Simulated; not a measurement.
# O3Se2Co2La2, PBE +U: a self-consistent calculation at fixed positions

Program: an electronic-structure code (development build), plane waves with its own PAW datasets. The cell is strained, with displaced atoms. It was generated, and needn't be a real material.

## Input

Lengths are in Å, energies in eV and positions fractional. Keys for the starting density, mixing and convergence are left out.

```yaml
crystal:
  lattice:
    - [-0.004805, 4.200686, 0.04497]
    - [3.922223, -0.004805, -0.026985]
    - [2.019775, 1.996175, -9.381757]
  atoms:
    - { symbol: O, position: [0.290191, 0.737682, 0.510541] }
    - { symbol: O, position: [0.756086, 0.289053, 0.493034] }
    - { symbol: O, position: [0.506719, 0.49107, 0.984211] }
    - { symbol: Se, position: [0.084343, 0.07718, 0.802707] }
    - { symbol: Se, position: [0.843389, 0.849468, 0.210404] }
    - { symbol: Co, position: [0.002433, 0.512349, 0.003627], spin: 3.0 }
    - { symbol: Co, position: [0.536061, 0.968015, 0.998847], spin: -3.0 }
    - { symbol: La, position: [0.655127, 0.67166, 0.635298] }
    - { symbol: La, position: [0.343451, 0.314141, 0.351827] }
kpoints:
  mp_grid: { grid: [5, 5, 2], shift: [0.5, 0.5, 0.0] }
magnetization:
  spin_polarized: true
scf:
  occupations: { method: fermi_dirac }
hamiltonian:
  pseudopotentials: { kind: paw }
  xc: pbe
  hubbard:
    projectors: all-electron-ortho-atomic
    sites:
      - { species: Co, l: d, u_eff: 3.41 }
      - { species: O, l: p, u_eff: 0.0 }
    v: [{ species: [Co, O], l: [d, p], v: 0.57, r_cut: 2.294 }]
basis:
  ecutwfc: 420
```

## Result

- Free energy: -35399.0746 eV per cell, -3933.2305 eV per atom (its zero depends on the PAW datasets)
- Energy extrapolated to zero smearing: -35399.0743 eV per cell
- Valence electrons: 106
- k-points at the start of the run: 26
- Spin: collinear
- Total spin moment of the cell: about 0.0 μB

Electrons near each atom are the smooth valence density's integral over a sphere (radii in Å: O 0.95, Se 1.40, Co 1.39, La 1.40). The spheres may overlap, only waves up to 11 Å⁻¹ are summed, and the values aren't ionic charges. The spin moments are the program's own, from other spheres that don't overlap.

| Atom | Electrons | Spin moment, μB |
|---|---|---|
| O 1 | 5.71 | 0.00 |
| O 2 | 5.68 | 0.00 |
| O 3 | 5.68 | -0.03 |
| Se 4 | 15.10 | 0.00 |
| Se 5 | 15.16 | 0.00 |
| Co 6 | 16.20 | 2.41 |
| Co 7 | 16.46 | -2.28 |
| La 8 | 8.37 | 0.00 |
| La 9 | 8.23 | 0.00 |

Long-wave Fourier components of the smooth valence density, as its integral over the cell times exp(-iG·r), in electrons:

| h k l | d, Å | Re | Im |
|---|---|---|---|
| 0 0 1 | 9.389 | 23.2 | -0.35 |
| 0 0 2 | 4.694 | 20.1 | 1.99 |
| 1 0 0 | 4.118 | 5.54 | 7.62 |
| 1 0 1 | 4.080 | 15.2 | 5.94 |
| 0 1 1 | 3.849 | 11.8 | 6.93 |
| 0 1 0 | 3.829 | 6.52 | 7.83 |
| 1 0 -1 | 3.523 | -4.14 | 0.56 |
| 1 0 2 | 3.453 | -2.75 | 1.58 |
| 0 1 2 | 3.344 | -2.31 | 3.48 |
| 0 1 -1 | 3.304 | -2.92 | 0.75 |
| 0 0 3 | 3.130 | 11.1 | 4.14 |
| 1 -1 0 | 2.870 | 1.16 | 4.05 |
| 1 1 1 | 2.863 | -2.20 | 13.4 |
| 1 0 -2 | 2.830 | -28.5 | -1.64 |

This state isn't known to be the ground state.
